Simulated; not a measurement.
# Br5Be2Sn, a composed functional: a self-consistent calculation at fixed positions

Program: an electronic-structure code (development build), plane waves with its own PAW datasets. The cell is a known structure type with other elements put in, then strained and with its atoms displaced. It was generated, and needn't be a real material.

## Input

Lengths are in Å, energies in eV and positions fractional. Keys for the starting density, mixing and convergence are left out.

```yaml
crystal:
  lattice:
    - [4.961234, 2.859346, 0.114766]
    - [4.992285, -2.833992, 0.005823]
    - [0.040649, -0.184301, -7.524206]
  atoms:
    - { symbol: Br, position: [0.316602, 0.302213, 0.191706] }
    - { symbol: Br, position: [0.577785, 0.923531, 0.473088] }
    - { symbol: Be, position: [0.691595, 0.610899, 0.587946] }
    - { symbol: Br, position: [0.665401, 0.675288, 0.821284] }
    - { symbol: Br, position: [0.041615, 0.360735, 0.53071] }
    - { symbol: Be, position: [0.363866, 0.25834, 0.442402] }
    - { symbol: Br, position: [0.46549, 0.468041, 0.528143] }
    - { symbol: Sn, position: [0.999596, 0.009474, 0.002364] }
kpoints:
  mp_grid: { grid: [4, 4, 3], shift: [0.0, 0.5, 0.0] }
magnetization:
  spin_polarized: false
scf:
  occupations: { method: fermi_dirac, width: 0.0294 }
  lower_state_search: "off"
hamiltonian:
  pseudopotentials: { kind: paw }
  xc: { exchange: r2scan, correlation: pbe }
basis:
  ecutwfc: 500
```

## Result

- Free energy: -20181.8434 eV per cell, -2522.7304 eV per atom (its zero depends on the PAW datasets)
- Energy extrapolated to zero smearing: -20181.8360 eV per cell
- Valence electrons: 53
- k-points at the start of the run: 24
- Spin: not polarised

Electrons near each atom are the smooth valence density's integral over a sphere (radii in Å: Br 1.40, Be 1.31, Sn 1.40). The spheres may overlap, only waves up to 11 Å⁻¹ are summed, and the values aren't ionic charges.

| Atom | Electrons |
|---|---|
| Br 1 | 6.31 |
| Br 2 | 6.81 |
| Be 3 | 4.53 |
| Br 4 | 6.37 |
| Br 5 | 6.69 |
| Be 6 | 5.12 |
| Br 7 | 6.71 |
| Sn 8 | 11.82 |

Long-wave Fourier components of the smooth valence density, as its integral over the cell times exp(-iG·r), in electrons:

| h k l | d, Å | Re | Im |
|---|---|---|---|
| 0 0 1 | 7.519 | -3.65 | 1.09 |
| 1 1 0 | 4.977 | -1.45 | -2.57 |
| 0 1 0 | 4.946 | 2.25 | -3.96 |
| 1 0 0 | 4.933 | 0.56 | -0.06 |
| 1 0 -1 | 4.205 | 20.7 | -0.10 |
| 0 1 1 | 4.199 | 5.43 | -0.79 |
| 1 1 -1 | 4.163 | 5.52 | -1.88 |
| 1 1 1 | 4.137 | 19.8 | 1.33 |
| 0 1 -1 | 4.068 | 19.3 | 5.12 |
| 1 0 1 | 4.049 | 5.94 | 0.44 |
| 0 0 2 | 3.760 | 16.1 | -1.61 |
| 1 0 -2 | 3.051 | 10.9 | 2.00 |
| 0 1 2 | 3.044 | 2.58 | 0.61 |
| 1 1 -2 | 3.010 | 5.37 | 0.41 |

This state isn't known to be the ground state.
